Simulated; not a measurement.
# BePd, PBE with spin-orbit coupling: a self-consistent calculation at fixed positions

Program: an electronic-structure code (development build), plane waves with its own PAW datasets. The cell is strained, with displaced atoms. It was generated, and needn't be a real material.

## Input

Lengths are in Å, energies in eV and positions fractional. Keys for the starting density, mixing and convergence are left out.

```yaml
crystal:
  lattice:
    - [2.836542, 0.053924, 0.026049]
    - [0.053924, 2.820699, 0.038031]
    - [0.026049, 0.038031, 2.859286]
  atoms:
    - { symbol: Be, position: [0.01972, 0.06496, 0.93075] }
    - { symbol: Pd, position: [0.528873, 0.546829, 0.560461], spin: 1, spin_axis: [0.00911, 0.0133, 0.99987] }
kpoints:
  mp_grid: { grid: [6, 6, 6], shift: [0.0, 0.0, 0.5] }
magnetization:
  noncollinear: true
  spin_orbit: true
scf:
  occupations: { method: fermi_dirac }
hamiltonian:
  pseudopotentials: { kind: paw_fr }
  xc: pbe
basis:
  ecutwfc: 420
```

## Result

- Free energy: -7068.5454 eV per cell, -3534.2727 eV per atom (its zero depends on the PAW datasets)
- Energy extrapolated to zero smearing: -7068.5317 eV per cell
- Valence electrons: 20
- k-points at the start of the run: 216
- Spin: spinor wavefunctions, with every site's spin moment under 0.01 μB

Electrons near each atom are the smooth valence density's integral over a sphere (radii in Å: Be 1.31, Pd 1.40). The spheres may overlap, only waves up to 11 Å⁻¹ are summed, and the values aren't ionic charges.

| Atom | Electrons |
|---|---|
| Be 1 | 2.34 |
| Pd 2 | 17.60 |

Long-wave Fourier components of the smooth valence density, as its integral over the cell times exp(-iG·r), in electrons:

| h k l | d, Å | Re | Im |
|---|---|---|---|
| 0 0 1 | 2.858 | -9.93 | 4.43 |
| 1 0 0 | 2.835 | -10.4 | 1.95 |
| 0 1 0 | 2.818 | -10.1 | 3.00 |
| 1 1 0 | 2.038 | 6.75 | -3.49 |
| 0 1 1 | 2.034 | 5.94 | -4.68 |
| 1 0 1 | 2.030 | 6.39 | -3.96 |
| 1 0 -1 | 1.995 | 7.19 | 1.41 |
| 0 1 -1 | 1.981 | 7.21 | 0.58 |
| 1 -1 0 | 1.962 | 7.08 | 0.81 |
| 1 1 1 | 1.684 | -3.63 | 4.15 |
| 1 1 -1 | 1.635 | -5.17 | 0.53 |
| 1 -1 -1 | 1.622 | -4.53 | -2.38 |
| 1 -1 1 | 1.613 | -4.89 | 1.27 |
| 0 0 2 | 1.429 | 2.63 | -2.58 |

This state isn't known to be the ground state.
